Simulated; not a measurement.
# CuCl2CaO2, a composed functional: a self-consistent calculation at fixed positions

Program: an electronic-structure code (development build), plane waves with its own PAW datasets. The cell is a crystal's, with a point defect. It was generated, and needn't be a real material.

## Input

Lengths are in Å, energies in eV and positions fractional. Keys for the starting density, mixing and convergence are left out.

```yaml
crystal:
  lattice:
    - [-0.119958, 3.89453, 0.176927]
    - [4.01074, -0.119958, -0.003689]
    - [1.95256, 1.543493, -7.432052]
  atoms:
    - { symbol: Cu, position: [0.499874, 0.514135, 0.991495], spin: 1.0 }
    - { symbol: Cl, position: [0.316388, 0.309299, 0.366735] }
    - { symbol: Cl, position: [0.670994, 0.677513, 0.643259] }
    - { symbol: Ca, position: [0.90491, 0.885903, 0.207585] }
    - { symbol: O, position: [0.490786, 0.996555, 0.002201] }
    - { symbol: O, position: [0.991478, 0.49711, 0.005943] }
kpoints:
  mp_grid: { grid: [5, 5, 3], shift: [0, 0, 0] }
magnetization:
  spin_polarized: true
scf:
  occupations: { method: fermi_dirac }
hamiltonian:
  pseudopotentials: { kind: paw }
  xc: { preset: r2scan0, exx: 0.278 }
total_charge: -2
basis:
  ecutwfc: 500
```

## Result

- Free energy: -11747.4089 eV per cell, -1957.9015 eV per atom (its zero depends on the PAW datasets)
- Energy extrapolated to zero smearing: -11747.4089 eV per cell
- Valence electrons: 57
- k-points at the start of the run: 38
- Spin: collinear
- Total spin moment of the cell: about 1.0 μB

Electrons near each atom are the smooth valence density's integral over a sphere (radii in Å: Cu 1.40, Cl 1.28, Ca 1.40, O 0.95). The spheres may overlap, only waves up to 11 Å⁻¹ are summed, and the values aren't ionic charges. The spin moments are the program's own, from other spheres that don't overlap.

| Atom | Electrons | Spin moment, μB |
|---|---|---|
| Cu 1 | 18.96 | 0.77 |
| Cl 2 | 6.36 | 0.00 |
| Cl 3 | 6.33 | 0.00 |
| Ca 4 | 8.50 | -0.01 |
| O 5 | 5.74 | 0.13 |
| O 6 | 5.76 | 0.12 |

Long-wave Fourier components of the smooth valence density, as its integral over the cell times exp(-iG·r), in electrons:

| h k l | d, Å | Re | Im |
|---|---|---|---|
| 0 0 1 | 7.495 | 23.9 | -7.35 |
| 0 1 0 | 3.872 | -14.5 | 5.69 |
| 0 1 1 | 3.867 | -14.4 | -3.07 |
| 1 0 0 | 3.839 | -14.4 | 3.58 |
| 0 0 2 | 3.748 | 18.8 | -2.38 |
| 1 0 1 | 3.674 | -14.2 | -5.25 |
| 1 0 -1 | 3.208 | -9.08 | 6.93 |
| 0 1 -1 | 3.129 | -9.74 | 7.64 |
| 0 1 2 | 3.122 | -9.08 | -5.56 |
| 1 0 2 | 2.937 | -9.87 | -6.77 |
| 1 -1 0 | 2.874 | 17.2 | 0.31 |
| 1 -1 -1 | 2.745 | 3.34 | 4.71 |
| 1 1 1 | 2.705 | 16.3 | -0.55 |
| 1 -1 1 | 2.626 | 1.92 | -3.00 |

This state isn't known to be the ground state.
